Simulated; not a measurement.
# Sm3Pt3Mg3, PBE: a self-consistent calculation at fixed positions

Program: an electronic-structure code (development build), plane waves with its own PAW datasets. The cell is strained, with displaced atoms. It was generated, and needn't be a real material.

## Input

Lengths are in Å, energies in eV and positions fractional. Keys for the starting density, mixing and convergence are left out.

```yaml
crystal:
  lattice:
    - [3.77683, 6.64493, 0.041043]
    - [-3.765029, 6.638116, 0.020744]
    - [0.011182, 0.019651, 4.225603]
  atoms:
    - { symbol: Sm, position: [0.46271, 0.540838, 0.01198] }
    - { symbol: Sm, position: [0.548618, 0.022901, 0.955588] }
    - { symbol: Sm, position: [0.019028, 0.39624, 0.949962] }
    - { symbol: Pt, position: [0.000122, 0.037499, 0.956135] }
    - { symbol: Mg, position: [0.761735, 0.236393, 0.46439] }
    - { symbol: Mg, position: [0.242597, 0.970466, 0.546366] }
    - { symbol: Mg, position: [0.972934, 0.757793, 0.453429] }
    - { symbol: Pt, position: [0.335725, 0.319173, 0.468808] }
    - { symbol: Pt, position: [0.615023, 0.692484, 0.445306] }
kpoints:
  mp_grid: { grid: [3, 3, 4], shift: [0.5, 0.0, 0.5] }
magnetization:
  spin_polarized: false
scf:
  occupations: { method: fermi_dirac }
  lower_state_search: "off"
hamiltonian:
  pseudopotentials: { kind: paw }
  xc: pbe
basis:
  ecutwfc: 420
```

## Result

- Free energy: -68067.2350 eV per cell, -7563.0261 eV per atom (its zero depends on the PAW datasets)
- Energy extrapolated to zero smearing: -68066.0084 eV per cell
- Valence electrons: 132
- k-points at the start of the run: 18
- Spin: not polarised

Electrons near each atom are the smooth valence density's integral over a sphere (radii in Å: Sm 1.40, Pt 1.40, Mg 1.40). The spheres may overlap, only waves up to 11 Å⁻¹ are summed, and the values aren't ionic charges.

| Atom | Electrons |
|---|---|
| Sm 1 | 13.73 |
| Sm 2 | 13.72 |
| Sm 3 | 13.72 |
| Pt 4 | 17.01 |
| Mg 5 | 9.09 |
| Mg 6 | 9.29 |
| Mg 7 | 8.86 |
| Pt 8 | 16.98 |
| Pt 9 | 16.98 |

Long-wave Fourier components of the smooth valence density, as its integral over the cell times exp(-iG·r), in electrons:

| h k l | d, Å | Re | Im |
|---|---|---|---|
| 1 1 0 | 6.641 | 0.56 | -6.64 |
| 1 0 0 | 6.563 | -7.01 | -2.40 |
| 0 1 0 | 6.553 | 2.80 | -8.45 |
| 0 0 1 | 4.225 | -3.97 | 0.36 |
| 2 1 0 | 3.821 | 15.8 | 3.32 |
| 1 2 0 | 3.815 | 18.9 | -0.83 |
| 1 -1 0 | 3.771 | 21.4 | 7.62 |
| 1 1 1 | 3.580 | 11.3 | -3.68 |
| 1 0 1 | 3.568 | 14.1 | 7.73 |
| 0 1 -1 | 3.551 | 0.05 | -17.3 |
| 0 1 1 | 3.551 | 10.3 | 0.21 |
| 1 1 -1 | 3.550 | 4.07 | -2.42 |
| 1 0 -1 | 3.538 | 5.31 | -6.01 |
| 2 2 0 | 3.321 | 10.9 | -13.2 |

This state isn't known to be the ground state.
